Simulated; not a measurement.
# CoO3Ba, B3LYP: a self-consistent calculation at fixed positions

Program: an electronic-structure code (development build), plane waves with its own PAW datasets. The cell is a known structure type with other elements put in, at an estimated volume. It was generated, and needn't be a real material.

## Input

Lengths are in Å, energies in eV and positions fractional. Keys for the starting density, mixing and convergence are left out.

```yaml
crystal:
  lattice:
    - [4.026361, 0.0, 0.0]
    - [0.0, 4.026361, 0.0]
    - [0.0, 0.0, 4.026361]
  atoms:
    - { symbol: Co, position: [0.5, 0.5, 0.5], spin: 3.0 }
    - { symbol: O, position: [0.5, 0.5, 0.0], spin: 0.0 }
    - { symbol: O, position: [0.0, 0.5, 0.5], spin: 0.0 }
    - { symbol: O, position: [0.5, 0.0, 0.5], spin: 0.0 }
    - { symbol: Ba, position: [0.0, 0.0, 0.0], spin: 0.0 }
kpoints:
  mp_grid: { grid: [5, 5, 5], shift: [0, 0, 0] }
magnetization:
  spin_polarized: true
scf:
  occupations: { method: gaussian, width: 0.0263 }
hamiltonian:
  pseudopotentials: { kind: paw }
  xc: b3lyp
basis:
  ecutwfc: 420
```

## Result

- Free energy: -12805.9351 eV per cell, -2561.1870 eV per atom (its zero depends on the PAW datasets)
- Energy extrapolated to zero smearing: -12805.9351 eV per cell
- Valence electrons: 45
- k-points at the start of the run: 10
- Spin: collinear
- Total spin moment of the cell: about 3.0 μB

Electrons near each atom are the smooth valence density's integral over a sphere (radii in Å: Co 1.39, O 0.95, Ba 1.40). The spheres may overlap, only waves up to 11 Å⁻¹ are summed, and the values aren't ionic charges. The spin moments are the program's own, from other spheres that don't overlap.

| Atom | Electrons | Spin moment, μB |
|---|---|---|
| Co 1 | 16.68 | 2.61 |
| O 2 | 5.63 | -0.08 |
| O 3 | 5.64 | 0.17 |
| O 4 | 5.64 | 0.17 |
| Ba 5 | 7.35 | 0.01 |

Long-wave Fourier components of the smooth valence density, as the integral over the cell of the density times exp(-iG·r), in electrons:

| h k l | d, Å | Re | Im |
|---|---|---|---|
| 0 0 1 | 4.026 | -13.7 | 0.00 |
| 0 1 0 | 4.026 | -13.7 | 0.00 |
| 1 0 0 | 4.026 | -13.7 | 0.00 |
| 0 1 1 | 2.847 | 10.7 | 0.00 |
| 0 1 -1 | 2.847 | 10.7 | 0.00 |
| 1 0 1 | 2.847 | 10.7 | 0.00 |
| 1 0 -1 | 2.847 | 10.7 | 0.00 |
| 1 1 0 | 2.847 | 10.6 | 0.00 |
| 1 -1 0 | 2.847 | 10.7 | 0.00 |
| 1 1 1 | 2.325 | 2.16 | 0.00 |
| 1 1 -1 | 2.325 | 2.16 | 0.00 |
| 1 -1 1 | 2.325 | 2.11 | 0.00 |
| 1 -1 -1 | 2.325 | 2.11 | 0.00 |
| 0 0 2 | 2.013 | 19.6 | 0.00 |

This state isn't known to be the ground state. A hybrid can settle in a wrong state on a partly filled d or f shell, so these values are doubtful.
